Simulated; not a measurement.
# Si2V2Ce, PBE: a self-consistent calculation at fixed positions

Program: an electronic-structure code (development build), plane waves with its own PAW datasets. The cell is a known structure type with other elements put in, at an estimated volume. It was generated, and needn't be a real material.

## Input

Lengths are in Å, energies in eV and positions fractional. Keys for the starting density, mixing and convergence are left out.

```yaml
crystal:
  lattice:
    - [0.0, 4.22217443, 0.0]
    - [4.22217443, 0.0, 0.0]
    - [2.11108721, 2.11108721, -4.94675948]
  atoms:
    - { symbol: Si, position: [0.366, 0.366, 0.268] }
    - { symbol: Si, position: [0.634, 0.634, 0.732] }
    - { symbol: V, position: [0.75, 0.25, 0.5], spin: 2.0 }
    - { symbol: V, position: [0.25, 0.75, 0.5], spin: -2.0 }
    - { symbol: Ce, position: [0.0, 0.0, 0.0], spin: 1.0 }
kpoints:
  mp_grid: { grid: [5, 5, 4], shift: [0.0, 0.0, 0.5] }
magnetization:
  spin_polarized: true
scf:
  occupations: { method: fermi_dirac, width: 0.0335 }
hamiltonian:
  pseudopotentials: { kind: paw }
  xc: pbe
basis:
  ecutwfc: 420
```

## Result

- Free energy: -13673.7931 eV per cell, -2734.7586 eV per atom (its zero depends on the PAW datasets)
- Energy extrapolated to zero smearing: -13673.7775 eV per cell
- Valence electrons: 46
- k-points at the start of the run: 30
- Spin: collinear
- Total spin moment of the cell: about 0.0 μB

Electrons near each atom are the smooth valence density's integral over a sphere (radii in Å: Si 1.40, V 1.40, Ce 1.40). The spheres may overlap, only waves up to 11 Å⁻¹ are summed, and the values aren't ionic charges. The spin moments are the program's own, from other spheres that don't overlap.

| Atom | Electrons | Spin moment, μB |
|---|---|---|
| Si 1 | 3.74 | 0.00 |
| Si 2 | 3.74 | 0.00 |
| V 3 | 12.44 | 0.65 |
| V 4 | 12.44 | -0.65 |
| Ce 5 | 9.31 | 0.01 |

Long-wave Fourier components of the smooth valence density, as its integral over the cell times exp(-iG·r), in electrons:

| h k l | d, Å | Re | Im |
|---|---|---|---|
| 0 0 1 | 4.947 | -14.2 | 0.00 |
| 0 1 0 | 3.883 | 3.97 | 0.00 |
| 1 0 0 | 3.883 | 3.97 | 0.00 |
| 0 1 1 | 3.883 | 3.97 | 0.00 |
| 1 0 1 | 3.883 | 3.97 | 0.00 |
| 1 -1 0 | 2.986 | -9.98 | 0.00 |
| 1 1 1 | 2.986 | -9.98 | 0.00 |
| 0 1 2 | 2.599 | 4.56 | 0.00 |
| 0 1 -1 | 2.599 | 4.56 | 0.00 |
| 1 0 2 | 2.599 | 4.56 | 0.00 |
| 1 0 -1 | 2.599 | 4.56 | 0.00 |
| 1 1 0 | 2.556 | 17.7 | 0.00 |
| 1 1 2 | 2.556 | 17.7 | 0.00 |
| 1 -1 1 | 2.556 | 17.7 | 0.00 |

This state isn't known to be the ground state. An open f shell has many self-consistent states, and a run often ends in a higher one.
